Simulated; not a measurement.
# Ca2H2I2, PBE: a self-consistent calculation at fixed positions

Program: an electronic-structure code (development build), plane waves with its own PAW datasets. The cell is strained, with displaced atoms. It was generated, and needn't be a real material.

## Input

Lengths are in Å, energies in eV and positions fractional. Keys for the starting density, mixing and convergence are left out.

```yaml
crystal:
  lattice:
    - [3.989254, -0.018778, 0.02997]
    - [-0.018778, 3.967702, -0.042542]
    - [0.065821, -0.093434, 8.808135]
  atoms:
    - { symbol: Ca, position: [0.954177, 0.521187, 0.156827] }
    - { symbol: Ca, position: [0.544529, 0.073185, 0.802717] }
    - { symbol: H, position: [0.008963, 0.995225, 0.003022] }
    - { symbol: H, position: [0.506744, 0.488764, 0.973678] }
    - { symbol: I, position: [0.99009, 0.544517, 0.675126] }
    - { symbol: I, position: [0.497357, 0.027502, 0.337321] }
kpoints:
  mp_grid: { grid: [5, 5, 2], shift: [0.0, 0.5, 0.0] }
magnetization:
  spin_polarized: false
scf:
  occupations: { method: fermi_dirac }
  lower_state_search: "off"
hamiltonian:
  pseudopotentials: { kind: paw }
  xc: pbe
basis:
  ecutwfc: 420
```

## Result

- Free energy: -18697.0347 eV per cell, -3116.1725 eV per atom (its zero depends on the PAW datasets)
- Energy extrapolated to zero smearing: -18697.0347 eV per cell
- Valence electrons: 56
- k-points at the start of the run: 26
- Spin: not polarised

Electrons near each atom are the smooth valence density's integral over a sphere (radii in Å: Ca 1.40, H 0.66, I 1.40). The spheres may overlap, only waves up to 11 Å⁻¹ are summed, and the values aren't ionic charges.

| Atom | Electrons |
|---|---|
| Ca 1 | 8.37 |
| Ca 2 | 8.48 |
| H 3 | 0.62 |
| H 4 | 0.63 |
| I 5 | 15.24 |
| I 6 | 15.17 |

Long-wave Fourier components of the smooth valence density, as its integral over the cell times exp(-iG·r), in electrons:

| h k l | d, Å | Re | Im |
|---|---|---|---|
| 0 0 1 | 8.806 | -5.45 | 1.75 |
| 0 0 2 | 4.403 | -20.3 | -0.81 |
| 1 0 0 | 3.989 | -0.06 | 4.44 |
| 0 1 0 | 3.967 | -0.33 | -0.89 |
| 1 0 1 | 3.654 | 1.21 | 10.8 |
| 0 1 -1 | 3.646 | -1.35 | 8.49 |
| 1 0 -1 | 3.613 | 3.19 | -7.97 |
| 0 1 1 | 3.588 | -3.69 | -10.2 |
| 0 1 -2 | 2.979 | -6.59 | -23.7 |
| 1 0 2 | 2.978 | 2.02 | -27.8 |
| 0 0 3 | 2.935 | 11.1 | -6.07 |
| 1 0 -2 | 2.934 | -0.29 | 23.1 |
| 0 1 2 | 2.917 | 5.33 | 24.8 |
| 1 -1 0 | 2.826 | -27.0 | -8.30 |

This state isn't known to be the ground state.
